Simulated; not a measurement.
# Tl2Se4In2, PBE: a self-consistent calculation at fixed positions

Program: an electronic-structure code (development build), plane waves with its own PAW datasets. The cell is a known structure type with other elements put in, at an estimated volume. It was generated, and needn't be a real material.

## Input

Lengths are in Å, energies in eV and positions fractional. Keys for the starting density, mixing and convergence are left out.

```yaml
crystal:
  lattice:
    - [3.899718, 0.0, 0.0]
    - [-1.949859, 3.377258, 0.0]
    - [0.0, 0.0, 15.2611]
  atoms:
    - { symbol: Tl, position: [0.3333, 0.6667, 0.5] }
    - { symbol: Se, position: [0.0, 0.0, 0.333] }
    - { symbol: Se, position: [0.0, 0.0, 0.667] }
    - { symbol: Se, position: [0.3333, 0.6667, 0.167] }
    - { symbol: Se, position: [0.3334, 0.6667, 0.833] }
    - { symbol: Tl, position: [0.0, 0.0, 0.0] }
    - { symbol: In, position: [0.6667, 0.3333, 0.25] }
    - { symbol: In, position: [0.6666, 0.3333, 0.75] }
kpoints:
  mp_grid: { grid: [5, 5, 2], shift: [0.0, 0.0, 0.5] }
magnetization:
  spin_polarized: false
scf:
  occupations: { method: fermi_dirac, width: 0.0806 }
  lower_state_search: "off"
hamiltonian:
  pseudopotentials: { kind: paw }
  xc: pbe
basis:
  ecutwfc: 420
```

## Result

- Free energy: -55962.1731 eV per cell, -6995.2716 eV per atom (its zero depends on the PAW datasets)
- Energy extrapolated to zero smearing: -55962.1727 eV per cell
- Valence electrons: 116
- k-points at the start of the run: 25
- Spin: not polarised

Electrons near each atom are the smooth valence density's integral over a sphere (radii in Å: Tl 1.40, Se 1.40, In 1.40). The spheres may overlap, only waves up to 11 Å⁻¹ are summed, and the values aren't ionic charges.

| Atom | Electrons |
|---|---|
| Tl 1 | 11.12 |
| Se 2 | 15.18 |
| Se 3 | 15.18 |
| Se 4 | 15.18 |
| Se 5 | 15.18 |
| Tl 6 | 11.12 |
| In 7 | 11.74 |
| In 8 | 11.74 |

Long-wave Fourier components of the smooth valence density, as the integral over the cell of the density times exp(-iG·r), in electrons:

| h k l | d, Å | Re | Im |
|---|---|---|---|
| 0 0 2 | 7.631 | -30.5 | 0.00 |
| 0 0 4 | 3.815 | 10.3 | 0.00 |
| 0 1 0 | 3.377 | 7.38 | 12.8 |
| 1 0 0 | 3.377 | 7.37 | -12.8 |
| 1 -1 0 | 3.377 | 7.36 | 12.8 |
| 0 1 1 | 3.297 | -5.98 | 3.45 |
| 0 1 -1 | 3.297 | -5.98 | 3.45 |
| 1 0 1 | 3.297 | -5.98 | -3.46 |
| 1 0 -1 | 3.297 | -5.98 | -3.44 |
| 1 -1 1 | 3.297 | -5.98 | 3.46 |
| 1 -1 -1 | 3.297 | -5.98 | 3.44 |
| 0 1 2 | 3.088 | 5.70 | 9.88 |
| 0 1 -2 | 3.088 | 5.70 | 9.88 |
| 1 0 2 | 3.088 | 5.70 | -9.88 |

This state isn't known to be the ground state.
